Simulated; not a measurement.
# Ni4Sn2Ca4, revPBE: a self-consistent calculation at fixed positions

Program: an electronic-structure code (development build), plane waves with its own PAW datasets. The cell is a known structure type with other elements put in, at an estimated volume. It was generated, and needn't be a real material.

## Input

Lengths are in Å, energies in eV and positions fractional. Keys for the starting density, mixing and convergence are left out.

```yaml
crystal:
  lattice:
    - [-5.053888, 0.0, 2.807139]
    - [0.0, 0.0, 5.614279]
    - [0.0, 7.733046, 2.807139]
  atoms:
    - { symbol: Ni, position: [0.82116, 0.56043, 0.25272] }
    - { symbol: Ni, position: [0.17884, 0.63431, 0.74728] }
    - { symbol: Ni, position: [0.67884, 0.63159, 0.75272] }
    - { symbol: Ni, position: [0.32116, 0.06315, 0.24728] }
    - { symbol: Sn, position: [0.0, 0.3574, 0.0] }
    - { symbol: Sn, position: [0.5, 0.6074, 0.5] }
    - { symbol: Ca, position: [0.83136, 0.97979, 0.40606] }
    - { symbol: Ca, position: [0.16864, 0.21721, 0.59394] }
    - { symbol: Ca, position: [0.66864, 0.06115, 0.90606] }
    - { symbol: Ca, position: [0.33136, 0.63585, 0.09394] }
kpoints:
  mp_grid: { grid: [4, 4, 3], shift: [0.5, 0.0, 0.5] }
magnetization:
  spin_polarized: false
scf:
  occupations: { method: fermi_dirac }
  lower_state_search: "off"
hamiltonian:
  pseudopotentials: { kind: paw }
  xc: revpbe
basis:
  ecutwfc: 420
```

## Result

- Free energy: -42717.1413 eV per cell, -4271.7141 eV per atom (its zero depends on the PAW datasets)
- Energy extrapolated to zero smearing: -42717.0640 eV per cell
- Valence electrons: 140
- k-points at the start of the run: 16
- Spin: not polarised

Electrons near each atom are the smooth valence density's integral over a sphere (radii in Å: Ni 1.38, Sn 1.40, Ca 1.40). The spheres may overlap, only waves up to 11 Å⁻¹ are summed, and the values aren't ionic charges.

| Atom | Electrons |
|---|---|
| Ni 1 | 17.51 |
| Ni 2 | 17.51 |
| Ni 3 | 17.51 |
| Ni 4 | 17.51 |
| Sn 5 | 12.53 |
| Sn 6 | 12.53 |
| Ca 7 | 8.47 |
| Ca 8 | 8.47 |
| Ca 9 | 8.47 |
| Ca 10 | 8.47 |

Long-wave Fourier components of the smooth valence density, as its integral over the cell times exp(-iG·r), in electrons:

| h k l | d, Å | Re | Im |
|---|---|---|---|
| 0 1 0 | 4.678 | -25.9 | 18.2 |
| 0 1 1 | 4.678 | -18.2 | -25.9 |
| 1 1 0 | 4.678 | -18.2 | -25.9 |
| 1 1 1 | 4.678 | -25.9 | 18.2 |
| 1 0 1 | 4.231 | 8.75 | 0.00 |
| 1 0 -1 | 4.231 | 8.75 | 0.00 |
| 0 0 2 | 3.866 | -30.4 | 0.00 |
| 0 1 -1 | 3.555 | 11.1 | 10.0 |
| 0 1 2 | 3.555 | 10.0 | -11.1 |
| 1 1 2 | 3.555 | 11.1 | 10.0 |
| 1 1 -1 | 3.555 | 10.0 | -11.1 |
| 1 0 2 | 3.071 | -20.1 | 0.00 |
| 1 0 -2 | 3.071 | 20.1 | 0.00 |
| 1 -1 0 | 2.840 | 1.93 | -1.46 |

This state isn't known to be the ground state.
